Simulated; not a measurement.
# V2O2I2, PBE +U: a self-consistent calculation at fixed positions

Program: an electronic-structure code (development build), plane waves with its own PAW datasets. The cell is a known structure type with other elements put in, then strained and with its atoms displaced. It was generated, and needn't be a real material.

## Input

Lengths are in Å, energies in eV and positions fractional. Keys for the starting density, mixing and convergence are left out.

```yaml
crystal:
  lattice:
    - [3.895655, -0.009955, -0.009513]
    - [-0.009955, 3.955286, -0.037966]
    - [-0.018044, -0.072009, 7.431455]
  atoms:
    - { symbol: V, position: [0.94678, 0.477327, 0.136012] }
    - { symbol: V, position: [0.525855, 0.967186, 0.833516] }
    - { symbol: O, position: [0.963771, 0.993727, 0.994245] }
    - { symbol: O, position: [0.546592, 0.534164, 0.02455] }
    - { symbol: I, position: [0.958271, 0.473854, 0.647575] }
    - { symbol: I, position: [0.471194, 0.995097, 0.362009] }
kpoints:
  mp_grid: { grid: [5, 5, 3], shift: [0.5, 0.0, 0.0] }
magnetization:
  spin_polarized: true
scf:
  occupations: { method: methfessel_paxton, width: 0.0826 }
hamiltonian:
  pseudopotentials: { kind: paw }
  xc: pbe
  hubbard:
    projectors: all-electron-ortho-atomic
    sites: [{ species: V, l: d, u_eff: 1.17 }]
basis:
  ecutwfc: 420
```

## Result

- Free energy: -21983.5606 eV per cell, -3663.9268 eV per atom (its zero depends on the PAW datasets)
- Energy extrapolated to zero smearing: -21983.5609 eV per cell
- Valence electrons: 72
- k-points at the start of the run: 38
- Spin: collinear
- Total spin moment of the cell: about 4.0 μB

Electrons near each atom are the smooth valence density's integral over a sphere (radii in Å: V 1.40, O 0.95, I 1.40). The spheres may overlap, only waves up to 11 Å⁻¹ are summed, and the values aren't ionic charges. The spin moments are the program's own, from other spheres that don't overlap.

| Atom | Electrons | Spin moment, μB |
|---|---|---|
| V 1 | 12.17 | 1.38 |
| V 2 | 11.70 | 1.90 |
| O 3 | 5.57 | -0.16 |
| O 4 | 5.64 | -0.17 |
| I 5 | 15.14 | -0.09 |
| I 6 | 15.12 | -0.09 |

Long-wave Fourier components of the smooth valence density, as its integral over the cell times exp(-iG·r), in electrons:

| h k l | d, Å | Re | Im |
|---|---|---|---|
| 0 0 1 | 7.430 | 5.90 | 1.21 |
| 0 1 0 | 3.955 | 0.23 | 0.28 |
| 1 0 0 | 3.896 | -0.59 | 8.39 |
| 0 0 2 | 3.715 | -1.42 | -1.92 |
| 0 1 -1 | 3.519 | -1.20 | 4.63 |
| 0 1 1 | 3.463 | -2.55 | -0.20 |
| 1 0 -1 | 3.457 | 4.73 | 0.68 |
| 1 0 1 | 3.443 | -0.85 | 8.78 |
| 1 -1 0 | 2.782 | -25.2 | -0.51 |
| 1 1 0 | 2.768 | -24.6 | -10.7 |
| 0 1 -2 | 2.734 | 2.55 | -32.9 |
| 1 0 -2 | 2.695 | -3.59 | 30.2 |
| 0 1 2 | 2.682 | -5.24 | 33.8 |
| 1 0 2 | 2.682 | 7.62 | -28.7 |

This state isn't known to be the ground state.
